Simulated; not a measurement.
# Yb4Zn8, a composed functional: a self-consistent calculation at fixed positions

Program: an electronic-structure code (development build), plane waves with its own PAW datasets. The cell is a known structure type with other elements put in, at an estimated volume. It was generated, and needn't be a real material.

## Input

Lengths are in Å, energies in eV and positions fractional. Keys for the starting density, mixing and convergence are left out.

```yaml
crystal:
  lattice:
    - [3.016853, 5.225341, 0.0]
    - [-3.016853, 5.225341, 0.0]
    - [0.0, 0.0, 9.757635]
  atoms:
    - { symbol: Yb, position: [0.3333, 0.3334, 0.063] }
    - { symbol: Yb, position: [0.6666, 0.6667, 0.563] }
    - { symbol: Yb, position: [0.3333, 0.3334, 0.437] }
    - { symbol: Yb, position: [0.6667, 0.6667, 0.937] }
    - { symbol: Zn, position: [0.0, 0.0, 0.0] }
    - { symbol: Zn, position: [0.0, 0.0, 0.5] }
    - { symbol: Zn, position: [0.833, 0.833, 0.25] }
    - { symbol: Zn, position: [0.167, 0.666, 0.75] }
    - { symbol: Zn, position: [0.334, 0.833, 0.25] }
    - { symbol: Zn, position: [0.167, 0.167, 0.75] }
    - { symbol: Zn, position: [0.833, 0.334, 0.25] }
    - { symbol: Zn, position: [0.666, 0.167, 0.75] }
kpoints:
  mp_grid: { grid: [4, 4, 2], shift: [0.0, 0.0, 0.0] }
magnetization:
  spin_polarized: false
scf:
  occupations: { method: fermi_dirac }
  lower_state_search: "off"
hamiltonian:
  pseudopotentials: { kind: paw }
  xc: { exchange: { rpw86: 0.84, rpbe: 0.16 }, correlation: pbesol }
basis:
  ecutwfc: 420
```

## Result

- Free energy: -82278.9103 eV per cell, -6856.5759 eV per atom (its zero depends on the PAW datasets)
- Energy extrapolated to zero smearing: -82278.6666 eV per cell
- Valence electrons: 192
- k-points at the start of the run: 14
- Spin: not polarised

Electrons near each atom are the smooth valence density's integral over a sphere (radii in Å: Yb 1.40, Zn 1.40). The spheres may overlap, only waves up to 11 Å⁻¹ are summed, and the values aren't ionic charges.

| Atom | Electrons |
|---|---|
| Yb 1 | 21.94 |
| Yb 2 | 21.94 |
| Yb 3 | 21.94 |
| Yb 4 | 21.94 |
| Zn 5 | 10.99 |
| Zn 6 | 10.99 |
| Zn 7 | 10.98 |
| Zn 8 | 10.98 |
| Zn 9 | 10.98 |
| Zn 10 | 10.98 |
| Zn 11 | 10.98 |
| Zn 12 | 10.98 |

Long-wave Fourier components of the smooth valence density, as the integral over the cell of the density times exp(-iG·r), in electrons:

| h k l | d, Å | Re | Im |
|---|---|---|---|
| 0 1 0 | 5.225 | -9.86 | 0.01 |
| 1 0 0 | 5.225 | -9.85 | -0.01 |
| 1 1 0 | 5.225 | -9.85 | 0.01 |
| 0 0 2 | 4.879 | 15.6 | 0.00 |
| 0 1 1 | 4.606 | -8.84 | 0.01 |
| 0 1 -1 | 4.606 | 8.84 | -0.01 |
| 1 0 1 | 4.606 | -8.83 | 0.00 |
| 1 0 -1 | 4.606 | 8.86 | 0.01 |
| 1 1 1 | 4.606 | 8.83 | 0.00 |
| 1 1 -1 | 4.606 | -8.86 | 0.01 |
| 0 1 2 | 3.566 | -15.8 | 0.01 |
| 0 1 -2 | 3.566 | -15.8 | 0.01 |
| 1 0 2 | 3.566 | -15.8 | 0.00 |
| 1 0 -2 | 3.566 | -15.8 | -0.01 |

This state isn't known to be the ground state.
